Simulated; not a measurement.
# Zr4As4, PBE with spin-orbit coupling: a self-consistent calculation at fixed positions

Program: an electronic-structure code (development build), plane waves with its own PAW datasets. The cell is a known structure type with other elements put in, at an estimated volume, with no exact symmetry. It was generated, and needn't be a real material.

## Input

Lengths are in Å, energies in eV and positions fractional. Keys for the starting density, mixing and convergence are left out.

```yaml
crystal:
  lattice:
    - [1.91759689, 3.47654845, 0.01983625]
    - [-1.92197142, 3.47907393, -0.03060447]
    - [0.17061564, -0.02102709, 13.26589377]
  atoms:
    - { symbol: Zr, position: [0.33762, 0.335314, 0.116619] }
    - { symbol: Zr, position: [0.658265, 0.665252, 0.614932] }
    - { symbol: Zr, position: [0.350348, 0.309747, 0.386346] }
    - { symbol: Zr, position: [0.659018, 0.66456, 0.882482] }
    - { symbol: As, position: [0.992402, 0.006233, 0.999255] }
    - { symbol: As, position: [0.987447, 0.002909, 0.494977] }
    - { symbol: As, position: [0.667748, 0.672172, 0.247724] }
    - { symbol: As, position: [0.335784, 0.342718, 0.752514] }
kpoints:
  mp_grid: { grid: [5, 5, 2], shift: [0.0, 0.5, 0.5] }
magnetization:
  noncollinear: true
  spin_orbit: true
scf:
  occupations: { method: fermi_dirac }
hamiltonian:
  pseudopotentials: { kind: paw_fr }
  xc: pbe
basis:
  ecutwfc: 420
```

## Result

- Free energy: -36172.7221 eV per cell, -4521.5903 eV per atom (its zero depends on the PAW datasets)
- Energy extrapolated to zero smearing: -36172.6769 eV per cell
- Valence electrons: 108
- k-points at the start of the run: 25
- Spin: spinor wavefunctions, with every site's spin moment under 0.01 μB

Electrons near each atom are the smooth valence density's integral over a sphere (radii in Å: Zr 1.40, As 1.40). The spheres may overlap, only waves up to 11 Å⁻¹ are summed, and the values aren't ionic charges.

| Atom | Electrons |
|---|---|
| Zr 1 | 9.93 |
| Zr 2 | 9.90 |
| Zr 3 | 9.98 |
| Zr 4 | 9.94 |
| As 5 | 14.36 |
| As 6 | 14.40 |
| As 7 | 14.14 |
| As 8 | 14.15 |

Long-wave Fourier components of the smooth valence density, as its integral over the cell times exp(-iG·r), in electrons:

| h k l | d, Å | Re | Im |
|---|---|---|---|
| 0 0 1 | 13.262 | 0.18 | -0.28 |
| 0 0 2 | 6.631 | 4.65 | 1.02 |
| 0 0 3 | 4.421 | -1.78 | -1.19 |
| 1 1 0 | 3.478 | -1.60 | 0.98 |
| 1 1 -1 | 3.367 | 3.61 | -1.62 |
| 0 1 0 | 3.362 | -1.94 | -0.58 |
| 1 1 1 | 3.361 | -3.04 | 0.91 |
| 1 0 0 | 3.359 | -3.86 | 1.62 |
| 0 0 4 | 3.316 | 17.6 | 1.57 |
| 0 1 -1 | 3.278 | -4.04 | 1.92 |
| 1 0 1 | 3.273 | 4.39 | -0.94 |
| 0 1 1 | 3.241 | 2.47 | -1.65 |
| 1 0 -1 | 3.240 | -3.86 | -0.12 |
| 1 1 -2 | 3.084 | 29.4 | -0.09 |

This state isn't known to be the ground state.
